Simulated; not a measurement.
# MoNi4, PBE: a self-consistent calculation at fixed positions

Program: an electronic-structure code (development build), plane waves with its own PAW datasets. The cell is disordered. It was generated, and needn't be a real material.

## Input

Lengths are in Å, energies in eV and positions fractional. Keys for the starting density, mixing and convergence are left out.

```yaml
crystal:
  lattice:
    - [4.258797, 0.562002, -0.305182]
    - [-0.052862, 4.123493, 1.033053]
    - [-0.488063, 0.545051, 3.697496]
  atoms:
    - { symbol: Mo, position: [0.795493, 0.029253, 0.57018] }
    - { symbol: Ni, position: [0.071006, 0.573406, 0.441272] }
    - { symbol: Ni, position: [0.548177, 0.782957, 0.126374] }
    - { symbol: Ni, position: [0.222812, 0.173766, 0.221621] }
    - { symbol: Ni, position: [0.5878, 0.464823, 0.775138] }
kpoints:
  mp_grid: { grid: [4, 5, 5], shift: [0.5, 0.0, 0.0] }
magnetization:
  spin_polarized: false
scf:
  occupations: { method: fermi_dirac }
  lower_state_search: "off"
hamiltonian:
  pseudopotentials: { kind: paw }
  xc: pbe
basis:
  ecutwfc: 420
```

## Result

- Free energy: -28312.9897 eV per cell, -5662.5979 eV per atom (its zero depends on the PAW datasets)
- Energy extrapolated to zero smearing: -28312.8981 eV per cell
- Valence electrons: 86
- k-points at the start of the run: 50
- Spin: not polarised

Electrons near each atom are the smooth valence density's integral over a sphere (radii in Å: Mo 1.40, Ni 1.38). The spheres may overlap, only waves up to 11 Å⁻¹ are summed, and the values aren't ionic charges.

| Atom | Electrons |
|---|---|
| Mo 1 | 12.79 |
| Ni 2 | 18.06 |
| Ni 3 | 18.20 |
| Ni 4 | 17.97 |
| Ni 5 | 18.14 |

Long-wave Fourier components of the smooth valence density, as the integral over the cell of the density times exp(-iG·r), in electrons:

| h k l | d, Å | Re | Im |
|---|---|---|---|
| 1 0 0 | 4.167 | -8.50 | 0.48 |
| 0 1 0 | 3.867 | -8.74 | 3.03 |
| 0 0 1 | 3.389 | -6.36 | -11.7 |
| 0 1 1 | 3.297 | 8.94 | -11.6 |
| 1 1 0 | 3.132 | -9.69 | -6.94 |
| 1 0 -1 | 2.995 | -1.33 | 8.41 |
| 1 -1 -1 | 2.683 | 4.61 | -0.07 |
| 1 -1 0 | 2.608 | 10.3 | 6.18 |
| 1 1 1 | 2.498 | -9.42 | 5.87 |
| 1 0 1 | 2.371 | -39.9 | -5.88 |
| 0 1 -1 | 2.152 | 3.01 | 13.4 |
| 1 1 -1 | 2.143 | 9.25 | -46.7 |
| 2 0 0 | 2.083 | 6.37 | -25.3 |
| 0 2 1 | 2.082 | -29.0 | 34.0 |

This state isn't known to be the ground state. Spin polarisation was switched off, and a magnetic state may lie much lower.
